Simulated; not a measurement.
# Fe2C2O6, r2SCAN +U: a self-consistent calculation at fixed positions

Program: an electronic-structure code (development build), plane waves with its own PAW datasets. The cell is strained, with displaced atoms. It was generated, and needn't be a real material.

## Input

Lengths are in Å, energies in eV and positions fractional. Keys for the starting density, mixing and convergence are left out.

```yaml
crystal:
  lattice:
    - [4.400955, 0.021864, -0.031042]
    - [-2.181543, 3.779636, 0.090429]
    - [-0.042398, -2.444078, 3.980878]
  atoms:
    - { symbol: Fe, position: [0.000324, 0.002166, 0.991799] }
    - { symbol: Fe, position: [0.500814, 0.994494, 0.493118] }
    - { symbol: C, position: [0.252591, 0.506278, 0.758957] }
    - { symbol: C, position: [0.758017, 0.504378, 0.250617] }
    - { symbol: O, position: [0.536574, 0.502024, 0.75161] }
    - { symbol: O, position: [0.249476, 0.790895, 0.749235] }
    - { symbol: O, position: [0.967789, 0.218646, 0.747735] }
    - { symbol: O, position: [0.471673, 0.50482, 0.254216] }
    - { symbol: O, position: [0.732629, 0.193064, 0.249122] }
    - { symbol: O, position: [0.038836, 0.792136, 0.252229] }
  symmetry: { detect: false, time_reversal: true }
kpoints:
  mp_grid: { grid: [5, 6, 5], shift: [0.5, 0.0, 0.0] }
magnetization:
  spin_polarized: true
scf:
  occupations: { method: cold, width: 0.0191 }
  lower_state_search: "off"
hamiltonian:
  pseudopotentials: { kind: paw }
  xc: r2scan
  hubbard:
    projectors: all-electron-ortho-atomic
    sites: [{ species: Fe, l: d, u_eff: 4.84 }]
basis:
  ecutwfc: 500
```

## Result

- Free energy: -12876.8988 eV per cell, -1287.6899 eV per atom (its zero depends on the PAW datasets)
- Energy extrapolated to zero smearing: -12876.8988 eV per cell
- Valence electrons: 76
- k-points at the start of the run: 76
- Spin: collinear
- Total spin moment of the cell: about 0.0 μB

Electrons near each atom are the smooth valence density's integral over a sphere (radii in Å: Fe 1.40, C 1.06, O 0.95). The spheres may overlap, only waves up to 11 Å⁻¹ are summed, and the values aren't ionic charges. The spin moments are the program's own, from other spheres that don't overlap.

| Atom | Electrons | Spin moment, μB |
|---|---|---|
| Fe 1 | 17.47 | -0.01 |
| Fe 2 | 17.73 | 0.01 |
| C 3 | 6.39 | 0.00 |
| C 4 | 6.19 | 0.00 |
| O 5 | 6.19 | 0.01 |
| O 6 | 6.21 | 0.01 |
| O 7 | 6.27 | -0.01 |
| O 8 | 6.20 | 0.01 |
| O 9 | 6.18 | 0.01 |
| O 10 | 6.22 | -0.01 |

Long-wave Fourier components of the smooth valence density, as its integral over the cell times exp(-iG·r), in electrons:

| h k l | d, Å | Re | Im |
|---|---|---|---|
| 0 0 1 | 4.028 | -0.10 | 0.12 |
| 1 0 0 | 3.652 | -0.50 | 0.06 |
| 1 -1 0 | 3.649 | 0.07 | 0.56 |
| 0 1 -1 | 3.574 | -0.34 | 0.04 |
| 0 1 0 | 3.269 | 15.1 | 0.66 |
| 1 0 -1 | 3.219 | 14.0 | -1.73 |
| 1 -1 1 | 3.163 | 14.2 | 0.76 |
| 1 -1 -1 | 2.401 | 26.8 | -1.06 |
| 1 0 1 | 2.379 | 26.9 | 1.25 |
| 0 1 -2 | 2.317 | 25.7 | -1.48 |
| 1 1 -1 | 2.200 | 11.0 | -0.70 |
| 2 -1 0 | 2.200 | 11.9 | -0.27 |
| 1 -2 1 | 2.180 | 12.1 | 0.59 |
| 0 1 1 | 2.076 | 0.20 | -0.91 |

This state isn't known to be the ground state.
